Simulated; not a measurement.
# Th2S2O2, r2SCAN: a self-consistent calculation at fixed positions

Program: an electronic-structure code (development build), plane waves with its own PAW datasets. The cell is a known structure type with other elements put in, then strained and with its atoms displaced. It was generated, and needn't be a real material.

## Input

Lengths are in Å, energies in eV and positions fractional. Keys for the starting density, mixing and convergence are left out.

```yaml
crystal:
  lattice:
    - [3.942215, -0.106202, -0.097666]
    - [-0.106202, 3.999737, 0.075275]
    - [-0.170539, 0.13144, 6.952997]
  atoms:
    - { symbol: Th, position: [0.243991, 0.246921, 0.200309] }
    - { symbol: Th, position: [0.747563, 0.78986, 0.788883] }
    - { symbol: S, position: [0.250447, 0.274423, 0.639131] }
    - { symbol: S, position: [0.744046, 0.740664, 0.369704] }
    - { symbol: O, position: [0.749747, 0.242907, 0.988802] }
    - { symbol: O, position: [0.280294, 0.760985, 0.988151] }
kpoints:
  mp_grid: { grid: [5, 5, 3], shift: [0.0, 0.0, 0.5] }
magnetization:
  spin_polarized: false
scf:
  occupations: { method: fermi_dirac }
  lower_state_search: "off"
hamiltonian:
  pseudopotentials: { kind: paw }
  xc: r2scan
basis:
  ecutwfc: 500
```

## Result

- Free energy: -29452.3396 eV per cell, -4908.7233 eV per atom (its zero depends on the PAW datasets)
- Energy extrapolated to zero smearing: -29452.3395 eV per cell
- Valence electrons: 48
- k-points at the start of the run: 38
- Spin: not polarised

Electrons near each atom are the smooth valence density's integral over a sphere (radii in Å: Th 1.40, S 1.32, O 0.95). The spheres may overlap, only waves up to 11 Å⁻¹ are summed, and the values aren't ionic charges.

| Atom | Electrons |
|---|---|
| Th 1 | 8.41 |
| Th 2 | 8.50 |
| S 3 | 5.47 |
| S 4 | 5.44 |
| O 5 | 5.76 |
| O 6 | 5.75 |

Long-wave Fourier components of the smooth valence density, as its integral over the cell times exp(-iG·r), in electrons:

| h k l | d, Å | Re | Im |
|---|---|---|---|
| 0 0 1 | 6.943 | 9.67 | 1.24 |
| 0 1 0 | 3.994 | 1.40 | -0.14 |
| 1 0 0 | 3.935 | -1.03 | 0.11 |
| 0 1 1 | 3.517 | -3.07 | 0.39 |
| 1 0 -1 | 3.496 | 3.66 | -0.13 |
| 0 0 2 | 3.472 | 0.59 | 0.91 |
| 0 1 -1 | 3.409 | 5.50 | -1.36 |
| 1 0 1 | 3.355 | -4.93 | -0.55 |
| 1 -1 0 | 2.879 | 3.10 | 2.06 |
| 1 1 0 | 2.732 | -2.23 | -0.22 |
| 1 -1 -1 | 2.718 | -8.71 | 1.33 |
| 0 1 2 | 2.668 | -7.48 | 0.64 |
| 1 0 -2 | 2.667 | 6.49 | 0.36 |
| 1 -1 1 | 2.604 | -10.3 | 0.17 |

This state isn't known to be the ground state.
